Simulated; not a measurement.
# O2OsNa, CAM-B3LYP: a self-consistent calculation at fixed positions

Program: an electronic-structure code (development build), plane waves with its own PAW datasets. The cell is a known structure type with other elements put in, at an estimated volume. It was generated, and needn't be a real material.

## Input

Lengths are in Å, energies in eV and positions fractional. Keys for the starting density, mixing and convergence are left out.

```yaml
crystal:
  lattice:
    - [0.0, 2.957485, 0.0]
    - [2.755839, -1.478743, 0.0]
    - [-0.73145, -1.478743, -5.414473]
  atoms:
    - { symbol: O, position: [0.483, 0.761, 0.205] }
    - { symbol: O, position: [0.517, 0.239, 0.795] }
    - { symbol: Os, position: [0.0, 0.0, 0.0] }
    - { symbol: Na, position: [0.0, 0.5, 0.5] }
kpoints:
  mp_grid: { grid: [5, 4, 2], shift: [0, 0, 0] }
magnetization:
  spin_polarized: false
scf:
  occupations: { method: fermi_dirac, width: 0.0336 }
hamiltonian:
  pseudopotentials: { kind: paw }
  xc: cam_b3lyp
basis:
  ecutwfc: 420
```

## Result

The hybrid ran on the mesh above. Its free energy and density were then corrected to a 7×7×4 mesh, by adding the change that a BLYP run showed between the two meshes.

- Free energy: -14038.5534 eV per cell, -3509.6384 eV per atom (its zero depends on the PAW datasets)
- Valence electrons: 37
- k-points at the start of the run: 22
- Spin: not polarised

Electrons near each atom are the smooth valence density's integral over a sphere (radii in Å: O 0.95, Os 1.40, Na 1.40). The spheres may overlap, only waves up to 11 Å⁻¹ are summed, and the values aren't ionic charges.

| Atom | Electrons |
|---|---|
| O 1 | 5.81 |
| O 2 | 5.81 |
| Os 3 | 15.18 |
| Na 4 | 8.47 |

Long-wave Fourier components of the smooth valence density, as its integral over the cell times exp(-iG·r), in electrons:

| h k l | d, Å | Re | Im |
|---|---|---|---|
| 0 0 1 | 5.415 | 8.23 | 0.00 |
| 0 1 0 | 2.731 | 2.34 | 0.00 |
| 0 0 2 | 2.707 | 7.25 | 0.00 |
| 0 1 -1 | 2.581 | 6.32 | 0.00 |
| 1 0 -1 | 2.566 | 0.04 | 0.00 |
| 1 -1 0 | 2.566 | 0.05 | 0.00 |
| 1 -1 -1 | 2.493 | 5.70 | 0.00 |
| 1 0 0 | 2.493 | 5.69 | 0.00 |
| 0 1 1 | 2.317 | 19.5 | 0.00 |
| 1 0 -2 | 2.177 | 17.8 | 0.00 |
| 1 -1 1 | 2.177 | 17.8 | 0.00 |
| 0 1 -2 | 2.066 | -3.60 | 0.00 |
| 1 -1 -2 | 2.049 | -2.30 | 0.00 |
| 1 0 1 | 2.049 | -2.30 | 0.00 |

This state isn't known to be the ground state.
